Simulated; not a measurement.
# Se4Si2Tl2, Hartree-Fock: a self-consistent calculation at fixed positions

Program: an electronic-structure code (development build), plane waves with its own PAW datasets. The cell is a known structure type with other elements put in, then strained and with its atoms displaced. It was generated, and needn't be a real material.

## Input

Lengths are in Å, energies in eV and positions fractional. Keys for the starting density, mixing and convergence are left out.

```yaml
crystal:
  lattice:
    - [4.0395, -0.001582, -0.002054]
    - [-0.001703, 4.309073, -0.017496]
    - [-0.005896, -0.046656, 11.540093]
  atoms:
    - { symbol: Se, position: [0.015069, 0.498026, 0.273195] }
    - { symbol: Se, position: [0.50361, 0.50076, 0.771424] }
    - { symbol: Se, position: [0.008554, 0.505263, 0.729364] }
    - { symbol: Se, position: [0.500436, 0.497143, 0.229357] }
    - { symbol: Si, position: [0.001605, 0.995288, 0.998835] }
    - { symbol: Si, position: [0.505441, 0.000228, 0.499257] }
    - { symbol: Tl, position: [0.492633, 0.504484, 0.999042] }
    - { symbol: Tl, position: [0.014745, 0.495882, 0.496411] }
kpoints:
  mp_grid: { grid: [3, 3, 1], shift: [0, 0, 0] }
magnetization:
  spin_polarized: false
scf:
  occupations: { method: fermi_dirac, width: 0.0149 }
hamiltonian:
  pseudopotentials: { kind: paw }
  xc: hf
total_charge: 2
basis:
  ecutwfc: 420
```

## Result

The hybrid ran on the mesh above. Its free energy and density were then corrected to a 5×4×2 mesh, by adding the change that a PBE run showed between the two meshes.

- Free energy: -45588.5114 eV per cell, -5698.5639 eV per atom (its zero depends on the PAW datasets)
- Valence electrons: 96
- k-points at the start of the run: 5
- Spin: not polarised

Electrons near each atom are the smooth valence density's integral over a sphere (radii in Å: Se 1.40, Si 1.40, Tl 1.40). The spheres may overlap, only waves up to 11 Å⁻¹ are summed, and the values aren't ionic charges.

| Atom | Electrons |
|---|---|
| Se 1 | 15.63 |
| Se 2 | 15.60 |
| Se 3 | 15.59 |
| Se 4 | 15.59 |
| Si 5 | 2.55 |
| Si 6 | 2.61 |
| Tl 7 | 11.24 |
| Tl 8 | 11.24 |

Long-wave Fourier components of the smooth valence density, as its integral over the cell times exp(-iG·r), in electrons:

| h k l | d, Å | Re | Im |
|---|---|---|---|
| 0 0 1 | 11.540 | -0.20 | -0.16 |
| 0 0 2 | 5.770 | -27.7 | 1.24 |
| 0 1 0 | 4.309 | -66.3 | 0.17 |
| 0 1 -1 | 4.048 | 1.03 | 0.36 |
| 1 0 0 | 4.040 | -0.22 | -2.74 |
| 0 1 1 | 4.026 | -0.69 | 0.61 |
| 0 0 3 | 3.847 | 0.29 | -0.59 |
| 1 0 -1 | 3.814 | -19.8 | 0.77 |
| 1 0 1 | 3.811 | -21.3 | 0.50 |
| 0 1 -2 | 3.466 | 31.8 | 0.87 |
| 0 1 2 | 3.439 | 31.8 | -0.92 |
| 1 0 -2 | 3.311 | -0.16 | -0.18 |
| 1 0 2 | 3.308 | 0.10 | 0.81 |
| 1 -1 0 | 2.948 | 0.05 | 2.30 |

This state isn't known to be the ground state.
